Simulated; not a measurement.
# KScS2, PBE: a self-consistent calculation at fixed positions

Program: an electronic-structure code (development build), plane waves with its own PAW datasets. The cell matches entry 2020007 of the Crystallography Open Database, at 0.988 times its volume per atom.

## Input

Lengths are in Å, energies in eV and positions fractional. Keys for the starting density, mixing and convergence are left out.

```yaml
crystal:
  lattice:
    - [3.795849, 0.0, 0.0]
    - [-1.897925, 3.287306, 0.0]
    - [0.0, -2.191534, 7.211646]
  atoms:
    - { symbol: K, position: [0.0, 0.0, 0.0] }
    - { symbol: Sc, position: [0.5, 0.0, 0.5] }
    - { symbol: S, position: [0.23113, 0.46226, 0.69339] }
    - { symbol: S, position: [0.76887, 0.53774, 0.30661] }
kpoints:
  mp_grid: { grid: [6, 6, 3], shift: [0.0, 0.0, 0.0] }
magnetization:
  spin_polarized: false
scf:
  occupations: { method: fermi_dirac }
  lower_state_search: "off"
hamiltonian:
  pseudopotentials: { kind: paw }
  xc: pbe
basis:
  ecutwfc: 420
```

## Result

- Free energy: -5484.7872 eV per cell, -1371.1968 eV per atom (its zero depends on the PAW datasets)
- Energy extrapolated to zero smearing: -5484.7872 eV per cell
- Valence electrons: 32
- k-points at the start of the run: 34
- Spin: not polarised

Electrons near each atom are the smooth valence density's integral over a sphere (radii in Å: K 1.40, Sc 1.40, S 1.32). The spheres may overlap, only waves up to 11 Å⁻¹ are summed, and the values aren't ionic charges.

| Atom | Electrons |
|---|---|
| K 1 | 7.88 |
| Sc 2 | 9.54 |
| S 3 | 5.42 |
| S 4 | 5.42 |

Long-wave Fourier components of the smooth valence density, as its integral over the cell times exp(-iG·r), in electrons:

| h k l | d, Å | Re | Im |
|---|---|---|---|
| 0 0 1 | 7.212 | -5.53 | 0.00 |
| 0 0 2 | 3.606 | 7.63 | 0.00 |
| 0 1 -1 | 3.250 | -0.50 | 0.00 |
| 1 -1 0 | 3.250 | -0.50 | 0.00 |
| 1 0 0 | 3.250 | -0.50 | 0.00 |
| 0 1 0 | 3.145 | 6.12 | 0.00 |
| 1 0 -1 | 3.145 | 6.12 | 0.00 |
| 1 -1 1 | 3.145 | 6.12 | 0.00 |
| 0 1 -2 | 2.809 | 14.9 | 0.00 |
| 1 0 1 | 2.809 | 14.9 | 0.00 |
| 1 -1 -1 | 2.809 | 14.9 | 0.00 |
| 0 1 1 | 2.618 | 1.12 | 0.00 |
| 1 0 -2 | 2.618 | 1.12 | 0.00 |
| 1 -1 2 | 2.618 | 1.12 | 0.00 |

This state isn't known to be the ground state.
